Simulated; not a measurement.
# NiSe, LDA +U: a self-consistent calculation at fixed positions

Program: an electronic-structure code (development build), plane waves with its own PAW datasets. The cell is a known structure type with other elements put in, at an estimated volume. It was generated, and needn't be a real material.

## Input

Lengths are in Å, energies in eV and positions fractional. Keys for the starting density, mixing and convergence are left out.

```yaml
crystal:
  lattice:
    - [0.0, 2.86408949, 2.86408949]
    - [2.86408949, 0.0, 2.86408949]
    - [2.86408949, 2.86408949, 0.0]
  atoms:
    - { symbol: Ni, position: [0.0, 0.0, 0.0], spin: 2.0 }
    - { symbol: Se, position: [0.25, 0.25, 0.25] }
kpoints:
  mp_grid: { grid: [5, 5, 5], shift: [0.0, 0.0, 0.0] }
magnetization:
  spin_polarized: true
scf:
  occupations: { method: fermi_dirac }
hamiltonian:
  pseudopotentials: { kind: paw }
  xc: lda
  hubbard:
    projectors: all-electron-ortho-atomic
    sites: [{ species: Ni, l: d, u_eff: 2.32 }]
basis:
  ecutwfc: 420
```

## Result

- Free energy: -11155.1166 eV per cell, -5577.5583 eV per atom (its zero depends on the PAW datasets)
- Energy extrapolated to zero smearing: -11155.0775 eV per cell
- Valence electrons: 34
- k-points at the start of the run: 63 (the crystal's symmetry wasn't imposed)
- Spin: collinear
- Total spin moment of the cell: about 1.0 μB

Electrons near each atom are the smooth valence density's integral over a sphere (radii in Å: Ni 1.38, Se 1.40). The spheres may overlap, only waves up to 11 Å⁻¹ are summed, and the values aren't ionic charges. The spin moments are the program's own, from other spheres that don't overlap.

| Atom | Electrons | Spin moment, μB |
|---|---|---|
| Ni 1 | 17.37 | 0.76 |
| Se 2 | 14.91 | 0.11 |

Eigenvalues of the Hubbard occupation matrices (spin up; spin down):

- Ni 1 3d: 0.94 0.94 0.94 0.98 0.98; 0.72 0.72 0.72 0.94 0.94

Long-wave Fourier components of the smooth valence density, as the integral over the cell of the density times exp(-iG·r), in electrons:

| h k l | d, Å | Re | Im |
|---|---|---|---|
| 0 0 1 | 3.307 | 14.2 | -11.5 |
| 0 1 0 | 3.307 | 14.2 | -11.5 |
| 1 0 0 | 3.307 | 14.2 | -11.5 |
| 1 1 1 | 3.307 | 14.2 | 11.5 |
| 0 1 1 | 2.864 | 2.77 | 0.00 |
| 1 0 1 | 2.864 | 2.77 | 0.00 |
| 1 1 0 | 2.864 | 2.77 | 0.00 |
| 0 1 -1 | 2.025 | 18.5 | 0.00 |
| 1 0 -1 | 2.025 | 18.5 | 0.00 |
| 1 1 2 | 2.025 | 18.5 | 0.00 |
| 1 2 1 | 2.025 | 18.5 | 0.00 |
| 1 -1 0 | 2.025 | 18.5 | 0.00 |
| 2 1 1 | 2.025 | 18.5 | 0.00 |
| 0 1 2 | 1.727 | 9.18 | 6.63 |

This state isn't known to be the ground state.
